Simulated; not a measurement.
# K4P4NaCrIn2, a composed functional: a self-consistent calculation at fixed positions

Program: an electronic-structure code (development build), plane waves with its own PAW datasets. The cell is a crystal's, with a point defect. It was generated, and needn't be a real material.

## Input

Lengths are in Å, energies in eV and positions fractional. Keys for the starting density, mixing and convergence are left out.

```yaml
crystal:
  lattice:
    - [-0.027222, -0.031927, 6.594356]
    - [6.611574, -0.032159, -0.027311]
    - [3.283373, 7.424642, -3.346715]
  atoms:
    - { symbol: K, position: [0.845813, 0.432658, 0.655959] }
    - { symbol: K, position: [0.142488, 0.598494, 0.342923] }
    - { symbol: K, position: [0.690144, 0.033496, 0.37136] }
    - { symbol: K, position: [0.315878, 0.990635, 0.6476] }
    - { symbol: P, position: [0.609992, 0.604974, 0.185578] }
    - { symbol: P, position: [0.3913, 0.384071, 0.81057] }
    - { symbol: P, position: [0.888756, 0.812701, 0.809711] }
    - { symbol: P, position: [0.086652, 0.185298, 0.220786] }
    - { symbol: Na, position: [0.197792, 0.99535, 0.978761] }
    - { symbol: Cr, position: [0.753601, 0.995183, 0.007905] }
    - { symbol: In, position: [0.775089, 0.46539, 0.013272] }
    - { symbol: In, position: [0.263391, 0.522922, 0.979984] }
kpoints:
  mp_grid: { grid: [3, 3, 3], shift: [0.5, 0.0, 0.0] }
magnetization:
  spin_polarized: false
scf:
  occupations: { method: fermi_dirac }
  lower_state_search: "off"
hamiltonian:
  pseudopotentials: { kind: paw }
  xc:
    exchange: { pbe: { weight: 1.0, kappa: 1.283, mu: 0.2193 } }
    correlation: pbesol
basis:
  ecutwfc: 420
```

## Result

- Free energy: -25321.0402 eV per cell, -2110.0867 eV per atom (its zero depends on the PAW datasets)
- Energy extrapolated to zero smearing: -25320.8067 eV per cell
- Valence electrons: 105
- k-points at the start of the run: 14
- Spin: not polarised

Electrons near each atom are the smooth valence density's integral over a sphere (radii in Å: K 1.40, P 1.39, Na 1.40, Cr 1.40, In 1.40). The spheres may overlap, only waves up to 11 Å⁻¹ are summed, and the values aren't ionic charges.

| Atom | Electrons |
|---|---|
| K 1 | 7.86 |
| K 2 | 7.87 |
| K 3 | 7.85 |
| K 4 | 7.86 |
| P 5 | 4.46 |
| P 6 | 4.49 |
| P 7 | 4.44 |
| P 8 | 4.46 |
| Na 9 | 8.38 |
| Cr 10 | 12.84 |
| In 11 | 11.64 |
| In 12 | 11.63 |

Long-wave Fourier components of the smooth valence density, as its integral over the cell times exp(-iG·r), in electrons:

| h k l | d, Å | Re | Im |
|---|---|---|---|
| 0 0 1 | 7.424 | 31.3 | 1.32 |
| 0 1 0 | 6.062 | -2.35 | -0.26 |
| 1 0 -1 | 6.048 | -2.89 | 5.90 |
| 0 1 1 | 6.018 | -3.11 | 0.71 |
| 1 0 0 | 6.005 | 7.18 | 5.67 |
| 1 -1 -1 | 4.688 | -2.24 | 3.87 |
| 1 1 0 | 4.649 | 0.21 | 4.60 |
| 0 1 -1 | 3.981 | -4.63 | 0.35 |
| 1 0 -2 | 3.977 | -5.09 | 4.17 |
| 1 1 -1 | 3.965 | -0.04 | 5.16 |
| 1 -1 0 | 3.964 | -7.67 | 2.78 |
| 1 -1 -2 | 3.964 | 9.85 | 5.54 |
| 0 1 2 | 3.944 | -1.09 | 1.37 |
| 1 0 1 | 3.940 | 5.82 | 2.52 |

This state isn't known to be the ground state.
